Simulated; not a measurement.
# Hg2Sb4S8, r2SCAN: a self-consistent calculation at fixed positions

Program: an electronic-structure code (development build), plane waves with its own PAW datasets. The cell is a known structure type with other elements put in, at an estimated volume. It was generated, and needn't be a real material.

## Input

Lengths are in Å, energies in eV and positions fractional. Keys for the starting density, mixing and convergence are left out.

```yaml
crystal:
  lattice:
    - [0.0, 4.063519, 0.0]
    - [7.091141, -2.031759, 0.0]
    - [-0.459358, 2.031759, -12.332029]
  atoms:
    - { symbol: Hg, position: [0.0, 0.0, 0.0] }
    - { symbol: Hg, position: [0.0, 0.5, 0.5] }
    - { symbol: Sb, position: [0.226, 0.0841, 0.6321] }
    - { symbol: Sb, position: [0.774, 0.9159, 0.3679] }
    - { symbol: Sb, position: [0.3499, 0.5619, 0.8621] }
    - { symbol: Sb, position: [0.6501, 0.4381, 0.1379] }
    - { symbol: S, position: [0.6859, 0.307, 0.9352] }
    - { symbol: S, position: [0.3141, 0.693, 0.0648] }
    - { symbol: S, position: [0.9991, 0.8281, 0.8299] }
    - { symbol: S, position: [0.0009, 0.1719, 0.1701] }
    - { symbol: S, position: [0.6244, 0.8208, 0.572] }
    - { symbol: S, position: [0.3756, 0.1792, 0.428] }
    - { symbol: S, position: [0.8432, 0.3621, 0.6757] }
    - { symbol: S, position: [0.1568, 0.6379, 0.3243] }
kpoints:
  mp_grid: { grid: [5, 3, 2], shift: [0.0, 0.0, 0.5] }
magnetization:
  spin_polarized: false
scf:
  occupations: { method: cold, width: 0.0973 }
  lower_state_search: "off"
hamiltonian:
  pseudopotentials: { kind: paw }
  xc: r2scan
basis:
  ecutwfc: 500
```

## Result

- Free energy: -60901.9770 eV per cell, -4350.1412 eV per atom (its zero depends on the PAW datasets)
- Energy extrapolated to zero smearing: -60901.9770 eV per cell
- Valence electrons: 148
- k-points at the start of the run: 15
- Spin: not polarised

Electrons near each atom are the smooth valence density's integral over a sphere (radii in Å: Hg 1.40, Sb 1.40, S 1.32). The spheres may overlap, only waves up to 11 Å⁻¹ are summed, and the values aren't ionic charges.

| Atom | Electrons |
|---|---|
| Hg 1 | 18.61 |
| Hg 2 | 18.59 |
| Sb 3 | 12.77 |
| Sb 4 | 12.77 |
| Sb 5 | 12.76 |
| Sb 6 | 12.76 |
| S 7 | 5.21 |
| S 8 | 5.21 |
| S 9 | 5.27 |
| S 10 | 5.27 |
| S 11 | 5.21 |
| S 12 | 5.21 |
| S 13 | 5.24 |
| S 14 | 5.24 |

Long-wave Fourier components of the smooth valence density, as its integral over the cell times exp(-iG·r), in electrons:

| h k l | d, Å | Re | Im |
|---|---|---|---|
| 0 0 1 | 12.332 | -0.20 | 0.00 |
| 0 1 0 | 7.086 | -2.67 | 0.00 |
| 0 1 -1 | 6.245 | 2.19 | 0.00 |
| 0 0 2 | 6.166 | 30.5 | 0.00 |
| 0 1 1 | 6.048 | 4.13 | 0.00 |
| 0 1 -2 | 4.740 | 23.0 | 0.00 |
| 0 1 2 | 4.568 | -16.7 | 0.00 |
| 0 0 3 | 4.111 | -0.33 | 0.00 |
| 1 0 0 | 3.864 | 23.7 | 0.00 |
| 1 -1 1 | 3.864 | 23.7 | 0.00 |
| 1 0 1 | 3.852 | 11.4 | 0.00 |
| 1 -1 0 | 3.852 | 11.4 | 0.00 |
| 0 1 -3 | 3.615 | 47.3 | 0.00 |
| 0 2 0 | 3.543 | 38.0 | 0.00 |

This state isn't known to be the ground state.
